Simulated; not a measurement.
# C2PtRb2, PBE: a self-consistent calculation at fixed positions

Program: an electronic-structure code (development build), plane waves with its own PAW datasets. The cell matches entry 1526414 of the Crystallography Open Database, at 1.004 times its volume per atom.

## Input

Lengths are in Å, energies in eV and positions fractional. Keys for the starting density, mixing and convergence are left out.

```yaml
crystal:
  lattice:
    - [5.376586, 0.0, 0.0]
    - [-2.688293, 4.656263, 0.0]
    - [0.0, 0.0, 5.232076]
  atoms:
    - { symbol: C, position: [0.0, 0.0, 0.3794] }
    - { symbol: C, position: [0.0, 0.0, 0.6206] }
    - { symbol: Pt, position: [0.0, 0.0, 0.0] }
    - { symbol: Rb, position: [0.3333, 0.6667, 0.2758] }
    - { symbol: Rb, position: [0.6667, 0.3333, 0.7242] }
kpoints:
  mp_grid: { grid: [4, 4, 4], shift: [0.0, 0.0, 0.0] }
magnetization:
  spin_polarized: false
scf:
  occupations: { method: fermi_dirac }
  lower_state_search: "off"
hamiltonian:
  pseudopotentials: { kind: paw }
  xc: pbe
basis:
  ecutwfc: 420
```

## Result

- Free energy: -19559.9208 eV per cell, -3911.9842 eV per atom (its zero depends on the PAW datasets)
- Energy extrapolated to zero smearing: -19559.9201 eV per cell
- Valence electrons: 44
- k-points at the start of the run: 24
- Spin: not polarised

Electrons near each atom are the smooth valence density's integral over a sphere (radii in Å: C 1.06, Pt 1.40, Rb 1.40). The spheres may overlap, only waves up to 11 Å⁻¹ are summed, and the values aren't ionic charges.

| Atom | Electrons |
|---|---|
| C 1 | 4.34 |
| C 2 | 4.34 |
| Pt 3 | 17.27 |
| Rb 4 | 7.47 |
| Rb 5 | 7.47 |

Long-wave Fourier components of the smooth valence density, as its integral over the cell times exp(-iG·r), in electrons:

| h k l | d, Å | Re | Im |
|---|---|---|---|
| 0 0 1 | 5.232 | 8.14 | 0.00 |
| 0 1 0 | 4.656 | 14.9 | 0.00 |
| 1 0 0 | 4.656 | 14.9 | 0.00 |
| 1 -1 0 | 4.656 | 14.9 | 0.00 |
| 0 1 1 | 3.478 | 17.6 | 0.00 |
| 0 1 -1 | 3.478 | 0.66 | 0.00 |
| 1 0 1 | 3.478 | 0.66 | 0.00 |
| 1 0 -1 | 3.478 | 17.6 | 0.00 |
| 1 -1 1 | 3.478 | 17.6 | 0.00 |
| 1 -1 -1 | 3.478 | 0.67 | 0.00 |
| 1 1 0 | 2.688 | 20.7 | 0.00 |
| 1 -2 0 | 2.688 | 20.7 | 0.00 |
| 2 -1 0 | 2.688 | 20.7 | 0.00 |
| 0 0 2 | 2.616 | 3.31 | 0.00 |

This state isn't known to be the ground state.
